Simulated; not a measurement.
# Li2P2S6, a composed functional: a self-consistent calculation at fixed positions

Program: an electronic-structure code (development build), plane waves with its own PAW datasets. The cell is a known structure type with other elements put in, at an estimated volume, with no exact symmetry. It was generated, and needn't be a real material.

## Input

Lengths are in Å, energies in eV and positions fractional. Keys for the starting density, mixing and convergence are left out.

```yaml
crystal:
  lattice:
    - [5.49562111, 3.46354678, -0.12075232]
    - [5.46007281, -3.4071543, -0.02559941]
    - [3.81106335, 0.09132999, -5.37564486]
  atoms:
    - { symbol: Li, position: [0.258845, 0.740736, 0.002544] }
    - { symbol: Li, position: [0.740392, 0.293639, 0.992586] }
    - { symbol: P, position: [0.104733, 0.190249, 0.408038] }
    - { symbol: P, position: [0.836021, 0.841046, 0.590732] }
    - { symbol: S, position: [0.760145, 0.201839, 0.517745] }
    - { symbol: S, position: [0.208591, 0.751183, 0.514044] }
    - { symbol: S, position: [0.180952, 0.234474, 0.63703] }
    - { symbol: S, position: [0.820921, 0.771463, 0.320935] }
    - { symbol: S, position: [0.338809, 0.320075, 0.078224] }
    - { symbol: S, position: [0.665327, 0.702188, 0.945893] }
kpoints:
  mp_grid: { grid: [4, 4, 4], shift: [0.0, 0.5, 0.0] }
magnetization:
  spin_polarized: false
scf:
  occupations: { method: fermi_dirac }
  lower_state_search: "off"
hamiltonian:
  pseudopotentials: { kind: paw }
  xc: { exchange: slater, correlation: lyp }
basis:
  ecutwfc: 420
```

## Result

- Free energy: -6948.7475 eV per cell, -694.8747 eV per atom (its zero depends on the PAW datasets)
- Energy extrapolated to zero smearing: -6948.7470 eV per cell
- Valence electrons: 52
- k-points at the start of the run: 32
- Spin: not polarised

Electrons near each atom are the smooth valence density's integral over a sphere (radii in Å: Li 1.40, P 1.39, S 1.32). The spheres may overlap, only waves up to 11 Å⁻¹ are summed, and the values aren't ionic charges.

| Atom | Electrons |
|---|---|
| Li 1 | 2.78 |
| Li 2 | 2.79 |
| P 3 | 5.74 |
| P 4 | 5.82 |
| S 5 | 5.73 |
| S 6 | 5.34 |
| S 7 | 5.42 |
| S 8 | 5.30 |
| S 9 | 5.55 |
| S 10 | 5.55 |

Long-wave Fourier components of the smooth valence density, as its integral over the cell times exp(-iG·r), in electrons:

| h k l | d, Å | Re | Im |
|---|---|---|---|
| 0 1 0 | 5.447 | 1.53 | 0.30 |
| 1 0 0 | 5.407 | 4.92 | 0.91 |
| 0 0 1 | 5.323 | -6.64 | -0.38 |
| 1 1 1 | 5.247 | 0.59 | -0.60 |
| 1 0 1 | 4.822 | -10.6 | 0.16 |
| 0 1 1 | 4.689 | -6.66 | 2.06 |
| 1 1 0 | 4.426 | -1.96 | 1.96 |
| 1 -1 0 | 3.434 | 6.51 | 1.47 |
| 1 1 2 | 3.293 | 12.6 | -0.38 |
| 0 1 -1 | 3.288 | -6.32 | 0.62 |
| 2 1 1 | 3.235 | 6.84 | -0.61 |
| 1 0 -1 | 3.228 | -7.94 | 0.34 |
| 1 2 1 | 3.210 | 5.11 | -1.49 |
| 1 -1 1 | 2.922 | -0.77 | -2.24 |

This state isn't known to be the ground state.
